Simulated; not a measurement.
# La2Ni4, PBE: a self-consistent calculation at fixed positions

Program: an electronic-structure code (development build), plane waves with its own PAW datasets. The cell is strained, with displaced atoms. It was generated, and needn't be a real material.

## Input

Lengths are in Å, energies in eV and positions fractional. Keys for the starting density, mixing and convergence are left out.

```yaml
crystal:
  lattice:
    - [0.01609, 3.63198, 3.629507]
    - [3.647589, 0.010227, 3.63537]
    - [3.642084, 3.632338, 0.015732]
  atoms:
    - { symbol: La, position: [0.992322, 0.012776, 0.997096] }
    - { symbol: La, position: [0.235132, 0.265582, 0.251529] }
    - { symbol: Ni, position: [0.630315, 0.623796, 0.623058] }
    - { symbol: Ni, position: [0.108526, 0.629415, 0.647589] }
    - { symbol: Ni, position: [0.633086, 0.621132, 0.12309] }
    - { symbol: Ni, position: [0.620407, 0.116731, 0.624806] }
kpoints:
  mp_grid: { grid: [4, 4, 4], shift: [0.0, 0.0, 0.0] }
magnetization:
  spin_polarized: false
scf:
  occupations: { method: fermi_dirac }
  lower_state_search: "off"
hamiltonian:
  pseudopotentials: { kind: paw }
  xc: pbe
basis:
  ecutwfc: 420
```

## Result

- Free energy: -35860.8796 eV per cell, -5976.8133 eV per atom (its zero depends on the PAW datasets)
- Energy extrapolated to zero smearing: -35860.8236 eV per cell
- Valence electrons: 94
- k-points at the start of the run: 36
- Spin: not polarised

Electrons near each atom are the smooth valence density's integral over a sphere (radii in Å: La 1.40, Ni 1.38). The spheres may overlap, only waves up to 11 Å⁻¹ are summed, and the values aren't ionic charges.

| Atom | Electrons |
|---|---|
| La 1 | 8.54 |
| La 2 | 8.54 |
| Ni 3 | 17.78 |
| Ni 4 | 17.78 |
| Ni 5 | 17.78 |
| Ni 6 | 17.78 |

Long-wave Fourier components of the smooth valence density, as its integral over the cell times exp(-iG·r), in electrons:

| h k l | d, Å | Re | Im |
|---|---|---|---|
| 1 1 1 | 4.207 | -15.2 | -15.7 |
| 0 1 0 | 4.191 | -15.7 | 15.6 |
| 0 0 1 | 4.183 | -14.0 | 17.1 |
| 1 0 0 | 4.182 | -13.3 | 17.7 |
| 0 1 1 | 3.637 | -3.51 | 0.43 |
| 1 0 1 | 3.627 | 1.30 | -0.10 |
| 1 1 0 | 3.624 | -3.09 | -0.23 |
| 1 2 1 | 2.575 | 5.88 | -3.26 |
| 1 1 2 | 2.572 | 5.52 | -1.56 |
| 2 1 1 | 2.567 | 5.73 | 1.03 |
| 1 -1 0 | 2.564 | 5.79 | -1.88 |
| 0 1 -1 | 2.560 | 5.68 | 0.04 |
| 1 0 -1 | 2.560 | 6.14 | -2.10 |
| 1 2 2 | 2.198 | 20.9 | -15.0 |

This state isn't known to be the ground state.
